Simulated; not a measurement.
# DyClO4, B3LYP: a self-consistent calculation at fixed positions

Program: an electronic-structure code (development build), plane waves with its own PAW datasets. The cell is a known structure type with other elements put in, at an estimated volume. It was generated, and needn't be a real material.

## Input

Lengths are in Å, energies in eV and positions fractional. Keys for the starting density, mixing and convergence are left out.

```yaml
crystal:
  lattice:
    - [0.0, 3.72696424, 3.72696424]
    - [3.72696424, 0.0, 3.72696424]
    - [3.72696424, 3.72696424, 0.0]
  atoms:
    - { symbol: Dy, position: [0.5, 0.5, 0.5], spin: 5.0 }
    - { symbol: Cl, position: [0.0, 0.0, 0.0] }
    - { symbol: O, position: [0.127, 0.127, 0.127] }
    - { symbol: O, position: [0.619, 0.127, 0.127] }
    - { symbol: O, position: [0.127, 0.127, 0.619] }
    - { symbol: O, position: [0.127, 0.619, 0.127] }
kpoints:
  mp_grid: { grid: [3, 3, 3], shift: [0, 0, 0] }
magnetization:
  spin_polarized: true
scf:
  occupations: { method: fermi_dirac }
hamiltonian:
  pseudopotentials: { kind: paw }
  xc: b3lyp
basis:
  ecutwfc: 420
```

## Result

The hybrid ran on the mesh above. Its free energy and density were then corrected to a 4×4×4 mesh, by adding the change that a BLYP run showed between the two meshes.

- Free energy: -13970.8105 eV per cell, -2328.4684 eV per atom (its zero depends on the PAW datasets)
- Valence electrons: 51
- Spin: collinear
- Total spin moment of the cell: about 4.3 μB

Electrons near each atom are the smooth valence density's integral over a sphere (radii in Å: Dy 1.40, Cl 1.28, O 0.95). The spheres may overlap, only waves up to 11 Å⁻¹ are summed, and the values aren't ionic charges. The spin moments are the program's own, from other spheres that don't overlap.

| Atom | Electrons | Spin moment, μB |
|---|---|---|
| Dy 1 | 17.67 | 4.00 |
| Cl 2 | 8.03 | 0.03 |
| O 3 | 5.67 | 0.06 |
| O 4 | 5.67 | 0.07 |
| O 5 | 5.67 | 0.06 |
| O 6 | 5.67 | 0.07 |

Long-wave Fourier components of the smooth valence density, as its integral over the cell times exp(-iG·r), in electrons:

| h k l | d, Å | Re | Im |
|---|---|---|---|
| 0 0 1 | 4.303 | -3.71 | -7.83 |
| 0 1 0 | 4.303 | -3.71 | -7.84 |
| 1 0 0 | 4.303 | -3.71 | -7.84 |
| 1 1 1 | 4.303 | -3.71 | 7.83 |
| 0 1 1 | 3.727 | 18.0 | 0.00 |
| 1 0 1 | 3.727 | 18.0 | 0.00 |
| 1 1 0 | 3.727 | 18.0 | -0.01 |
| 0 1 -1 | 2.635 | 14.0 | 0.00 |
| 1 0 -1 | 2.635 | 14.0 | 0.00 |
| 1 1 2 | 2.635 | 14.0 | 0.00 |
| 1 -1 0 | 2.635 | 14.0 | 0.00 |
| 1 2 1 | 2.635 | 14.0 | 0.00 |
| 2 1 1 | 2.635 | 14.0 | 0.00 |
| 0 1 2 | 2.247 | -13.3 | -4.94 |

A later search on this cell and these settings reached a lower state, so the state above isn't the ground state. A hybrid can settle in a wrong state on a partly filled d or f shell, so these values are doubtful.
